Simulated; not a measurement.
# Ni2Ge2Ir2Nb6, r2SCAN: a self-consistent calculation at fixed positions

Program: an electronic-structure code (development build), plane waves with its own PAW datasets. The cell is a stack of two films. It was generated, and needn't be a real material.

## Input

Lengths are in Å, energies in eV and positions fractional. Keys for the starting density, mixing and convergence are left out.

```yaml
crystal:
  lattice:
    - [3.455041, 0.052802, 0.02748]
    - [-1.681793, 2.97106, -0.062408]
    - [0.160014, -0.32723, 21.864201]
  atoms:
    - { symbol: Ni, position: [0.063124, 0.256264, 0.046812] }
    - { symbol: Ni, position: [0.414539, 0.879688, 0.24795] }
    - { symbol: Ge, position: [0.377569, 0.867798, 0.099969] }
    - { symbol: Ge, position: [0.72846, 0.564499, 0.294999] }
    - { symbol: Ir, position: [0.712414, 0.547236, 0.146566] }
    - { symbol: Ir, position: [0.084628, 0.232888, 0.34319] }
    - { symbol: Nb, position: [0.438553, 0.416118, 0.45109] }
    - { symbol: Nb, position: [0.101947, 0.734903, 0.546448] }
    - { symbol: Nb, position: [0.767219, 0.012529, 0.642216] }
    - { symbol: Nb, position: [0.435262, 0.403995, 0.737004] }
    - { symbol: Nb, position: [0.095199, 0.728925, 0.841511] }
    - { symbol: Nb, position: [0.798652, 0.098475, 0.928385] }
kpoints:
  mp_grid: { grid: [6, 6, 1], shift: [0.0, 0.5, 0.0] }
magnetization:
  spin_polarized: false
scf:
  occupations: { method: cold, width: 0.039 }
  lower_state_search: "off"
hamiltonian:
  pseudopotentials: { kind: paw }
  xc: r2scan
basis:
  ecutwfc: 500
```

## Result

- Free energy: -71568.2287 eV per cell, -5964.0191 eV per atom (its zero depends on the PAW datasets)
- Energy extrapolated to zero smearing: -71568.2284 eV per cell
- Valence electrons: 176
- k-points at the start of the run: 18
- Spin: not polarised

Electrons near each atom are the smooth valence density's integral over a sphere (radii in Å: Ni 1.38, Ge 1.40, Ir 1.40, Nb 1.40). The spheres may overlap, only waves up to 11 Å⁻¹ are summed, and the values aren't ionic charges.

| Atom | Electrons |
|---|---|
| Ni 1 | 17.72 |
| Ni 2 | 17.85 |
| Ge 3 | 14.25 |
| Ge 4 | 14.27 |
| Ir 5 | 16.31 |
| Ir 6 | 16.38 |
| Nb 7 | 11.13 |
| Nb 8 | 11.29 |
| Nb 9 | 11.27 |
| Nb 10 | 11.17 |
| Nb 11 | 11.31 |
| Nb 12 | 11.19 |

Long-wave Fourier components of the smooth valence density, as its integral over the cell times exp(-iG·r), in electrons:

| h k l | d, Å | Re | Im |
|---|---|---|---|
| 0 0 1 | 21.854 | 10.5 | -33.0 |
| 0 0 2 | 10.927 | -12.7 | -9.36 |
| 0 0 3 | 7.285 | 6.65 | -1.82 |
| 0 0 4 | 5.463 | -5.70 | -25.2 |
| 0 0 5 | 4.371 | -30.9 | -9.49 |
| 0 0 6 | 3.642 | -10.9 | 8.39 |
| 0 0 7 | 3.122 | 2.29 | -2.02 |
| 1 0 0 | 3.033 | 0.33 | -4.71 |
| 1 0 -1 | 3.005 | 7.65 | -10.1 |
| 1 0 1 | 3.003 | 4.56 | 13.0 |
| 0 1 0 | 2.995 | -2.17 | 1.51 |
| 0 1 -1 | 2.980 | 3.08 | -7.94 |
| 0 1 1 | 2.955 | 12.3 | 1.15 |
| 1 -1 0 | 2.953 | 0.07 | 8.30 |

This state isn't known to be the ground state.
